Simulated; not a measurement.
# Br8Li4Cd2, PBE: a self-consistent calculation at fixed positions

Program: an electronic-structure code (development build), plane waves with its own PAW datasets. The cell is a known structure type with other elements put in, then strained and with its atoms displaced. It was generated, and needn't be a real material.

## Input

Lengths are in Å, energies in eV and positions fractional. Keys for the starting density, mixing and convergence are left out.

```yaml
crystal:
  lattice:
    - [0.100332, 5.643552, 5.61105]
    - [5.485678, 0.226505, 5.484877]
    - [5.569815, 5.601515, 0.142368]
  atoms:
    - { symbol: Br, position: [0.290023, 0.206701, 0.2158] }
    - { symbol: Br, position: [0.235328, 0.71522, 0.788691] }
    - { symbol: Br, position: [0.226759, 0.236958, 0.77412] }
    - { symbol: Br, position: [0.7205, 0.227232, 0.793673] }
    - { symbol: Br, position: [0.772452, 0.252128, 0.240602] }
    - { symbol: Br, position: [0.748558, 0.718856, 0.711507] }
    - { symbol: Br, position: [0.25089, 0.797067, 0.226648] }
    - { symbol: Br, position: [0.744738, 0.745834, 0.296062] }
    - { symbol: Li, position: [0.508246, 0.497292, 0.471384] }
    - { symbol: Li, position: [0.050991, 0.487014, 0.443277] }
    - { symbol: Li, position: [0.50796, 0.559328, 0.940363] }
    - { symbol: Li, position: [0.491041, 0.985146, 0.473532] }
    - { symbol: Cd, position: [0.130477, 0.150157, 0.12143] }
    - { symbol: Cd, position: [0.894743, 0.841194, 0.879249] }
kpoints:
  mp_grid: { grid: [3, 3, 3], shift: [0.0, 0.0, 0.0] }
magnetization:
  spin_polarized: false
scf:
  occupations: { method: fermi_dirac }
  lower_state_search: "off"
hamiltonian:
  pseudopotentials: { kind: paw }
  xc: pbe
basis:
  ecutwfc: 420
```

## Result

- Free energy: -39602.7558 eV per cell, -2828.7683 eV per atom (its zero depends on the PAW datasets)
- Energy extrapolated to zero smearing: -39602.7558 eV per cell
- Valence electrons: 108
- k-points at the start of the run: 14
- Spin: not polarised

Electrons near each atom are the smooth valence density's integral over a sphere (radii in Å: Br 1.40, Li 1.40, Cd 1.40). The spheres may overlap, only waves up to 11 Å⁻¹ are summed, and the values aren't ionic charges.

| Atom | Electrons |
|---|---|
| Br 1 | 6.63 |
| Br 2 | 6.41 |
| Br 3 | 6.35 |
| Br 4 | 6.19 |
| Br 5 | 6.29 |
| Br 6 | 6.15 |
| Br 7 | 6.42 |
| Br 8 | 6.18 |
| Li 9 | 2.46 |
| Li 10 | 2.47 |
| Li 11 | 2.85 |
| Li 12 | 2.72 |
| Cd 13 | 19.92 |
| Cd 14 | 19.03 |

Long-wave Fourier components of the smooth valence density, as its integral over the cell times exp(-iG·r), in electrons:

| h k l | d, Å | Re | Im |
|---|---|---|---|
| 1 1 1 | 6.516 | -22.5 | 2.36 |
| 1 0 0 | 6.360 | 20.7 | -2.54 |
| 0 0 1 | 6.295 | 24.3 | -1.00 |
| 0 1 0 | 6.168 | 17.3 | 1.16 |
| 1 0 1 | 5.502 | 2.39 | -4.36 |
| 0 1 1 | 5.475 | -4.82 | -7.58 |
| 1 1 0 | 5.472 | -5.54 | -2.48 |
| 2 1 1 | 3.978 | -30.8 | 4.50 |
| 1 1 2 | 3.948 | -32.2 | 5.19 |
| 1 2 1 | 3.874 | -30.8 | 5.52 |
| 1 0 -1 | 3.867 | 30.8 | -5.65 |
| 1 -1 0 | 3.818 | 29.2 | -4.58 |
| 0 1 -1 | 3.788 | 30.7 | 0.97 |
| 2 1 2 | 3.393 | -23.4 | 1.17 |

This state isn't known to be the ground state.
